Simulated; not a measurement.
# BiIH4, a composed functional: a self-consistent calculation at fixed positions

Program: an electronic-structure code (development build), plane waves with its own PAW datasets. The cell is a known structure type with other elements put in, at an estimated volume. It was generated, and needn't be a real material.

## Input

Lengths are in Å, energies in eV and positions fractional. Keys for the starting density, mixing and convergence are left out.

```yaml
crystal:
  lattice:
    - [4.590759, 0.0, 0.0]
    - [0.0, 4.590759, 0.0]
    - [0.0, 0.0, 4.590759]
  atoms:
    - { symbol: Bi, position: [0.0, 0.0, 0.0] }
    - { symbol: I, position: [0.5, 0.5, 0.5] }
    - { symbol: H, position: [0.148, 0.148, 0.148] }
    - { symbol: H, position: [0.148, 0.852, 0.852] }
    - { symbol: H, position: [0.852, 0.852, 0.148] }
    - { symbol: H, position: [0.852, 0.148, 0.852] }
kpoints:
  mp_grid: { grid: [4, 4, 4], shift: [0.5, 0.5, 0.5] }
magnetization:
  spin_polarized: false
scf:
  occupations: { method: fermi_dirac, width: 0.0169 }
  lower_state_search: "off"
hamiltonian:
  pseudopotentials: { kind: paw }
  xc: { exchange: r2scan, correlation: pbesol }
basis:
  ecutwfc: 500
```

## Result

- Free energy: -20003.4740 eV per cell, -3333.9123 eV per atom (its zero depends on the PAW datasets)
- Energy extrapolated to zero smearing: -20003.4740 eV per cell
- Valence electrons: 36
- k-points at the start of the run: 4
- Spin: not polarised

Electrons near each atom are the smooth valence density's integral over a sphere (radii in Å: Bi 1.40, I 1.40, H 0.66). The spheres may overlap, only waves up to 11 Å⁻¹ are summed, and the values aren't ionic charges.

| Atom | Electrons |
|---|---|
| Bi 1 | 15.18 |
| I 2 | 15.18 |
| H 3 | 1.32 |
| H 4 | 1.32 |
| H 5 | 1.32 |
| H 6 | 1.32 |

Long-wave Fourier components of the smooth valence density, as its integral over the cell times exp(-iG·r), in electrons:

| h k l | d, Å | Re | Im |
|---|---|---|---|
| 0 0 1 | 4.591 | -0.61 | 0.00 |
| 0 1 0 | 4.591 | -0.61 | 0.00 |
| 1 0 0 | 4.591 | -0.61 | 0.00 |
| 0 1 1 | 3.246 | 20.4 | 0.00 |
| 0 1 -1 | 3.246 | 20.4 | 0.00 |
| 1 0 1 | 3.246 | 20.4 | 0.00 |
| 1 0 -1 | 3.246 | 20.4 | 0.00 |
| 1 1 0 | 3.246 | 20.4 | 0.00 |
| 1 -1 0 | 3.246 | 20.4 | 0.00 |
| 1 1 1 | 2.651 | -1.51 | 1.36 |
| 1 1 -1 | 2.651 | -1.51 | -1.36 |
| 1 -1 1 | 2.651 | -1.51 | -1.36 |
| 1 -1 -1 | 2.651 | -1.51 | 1.36 |
| 0 0 2 | 2.295 | 12.5 | 0.00 |

This state isn't known to be the ground state.
